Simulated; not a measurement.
# O4Fe2Ti2, a composed functional +U: a self-consistent calculation at fixed positions

Program: an electronic-structure code (development build), plane waves with its own PAW datasets. The cell is a known structure type with other elements put in, at an estimated volume. It was generated, and needn't be a real material.

## Input

Lengths are in Å, energies in eV and positions fractional. Keys for the starting density, mixing and convergence are left out.

```yaml
crystal:
  lattice:
    - [3.05052736, 0.0, 0.0]
    - [-1.52526368, 2.64183779, 0.0]
    - [0.0, 0.0, 11.50757565]
  atoms:
    - { symbol: O, position: [0.3333, 0.6667, 0.0892] }
    - { symbol: O, position: [0.6666, 0.3333, 0.5892] }
    - { symbol: O, position: [0.3333, 0.6667, 0.4108] }
    - { symbol: O, position: [0.6667, 0.3334, 0.9108] }
    - { symbol: Fe, position: [0.3333, 0.6667, 0.25] }
    - { symbol: Fe, position: [0.6666, 0.3333, 0.75] }
    - { symbol: Ti, position: [0.0, 0.0, 0.0] }
    - { symbol: Ti, position: [0.0, 0.0, 0.5] }
kpoints:
  mp_grid: { grid: [7, 7, 2], shift: [0.0, 0.0, 0.5] }
magnetization:
  spin_polarized: false
scf:
  occupations: { method: methfessel_paxton, width: 0.0643 }
  lower_state_search: "off"
hamiltonian:
  pseudopotentials: { kind: paw }
  xc:
    exchange: { pbe: { weight: 1.0, kappa: 0.499, mu: 0.1808 } }
    correlation: pbe
  hubbard:
    projectors: all-electron-ortho-atomic
    sites: [{ species: Ti, l: d, u_eff: 3.24 }]
basis:
  ecutwfc: 420
```

## Result

- Free energy: -16144.4046 eV per cell, -2018.0506 eV per atom (its zero depends on the PAW datasets)
- Energy extrapolated to zero smearing: -16144.4047 eV per cell
- Valence electrons: 80
- k-points at the start of the run: 49
- Spin: not polarised

Electrons near each atom are the smooth valence density's integral over a sphere (radii in Å: O 0.95, Fe 1.40, Ti 1.40). The spheres may overlap, only waves up to 11 Å⁻¹ are summed, and the values aren't ionic charges.

| Atom | Electrons |
|---|---|
| O 1 | 5.79 |
| O 2 | 5.79 |
| O 3 | 5.79 |
| O 4 | 5.79 |
| Fe 5 | 15.93 |
| Fe 6 | 15.93 |
| Ti 7 | 11.50 |
| Ti 8 | 11.50 |

Eigenvalues of the Hubbard occupation matrices (for one spin):

- Ti 7 3d: 0.21 0.22 0.22 0.26 0.26
- Ti 8 3d: 0.21 0.22 0.22 0.26 0.26

Long-wave Fourier components of the smooth valence density, as its integral over the cell times exp(-iG·r), in electrons:

| h k l | d, Å | Re | Im |
|---|---|---|---|
| 0 0 2 | 5.754 | 0.87 | 0.00 |
| 0 0 4 | 2.877 | 25.7 | 0.00 |
| 0 1 0 | 2.642 | -5.74 | 0.00 |
| 1 0 0 | 2.642 | -5.75 | 0.00 |
| 1 -1 0 | 2.642 | -5.75 | -0.01 |
| 0 1 1 | 2.575 | 25.2 | 0.00 |
| 0 1 -1 | 2.575 | -25.2 | 0.00 |
| 1 0 1 | 2.575 | -25.2 | -0.01 |
| 1 0 -1 | 2.575 | 25.2 | 0.01 |
| 1 -1 1 | 2.575 | 25.2 | 0.01 |
| 1 -1 -1 | 2.575 | -25.2 | -0.01 |
| 0 1 2 | 2.401 | 18.3 | 0.00 |
| 0 1 -2 | 2.401 | 18.3 | 0.00 |
| 1 0 2 | 2.401 | 18.3 | 0.00 |

This state isn't known to be the ground state.
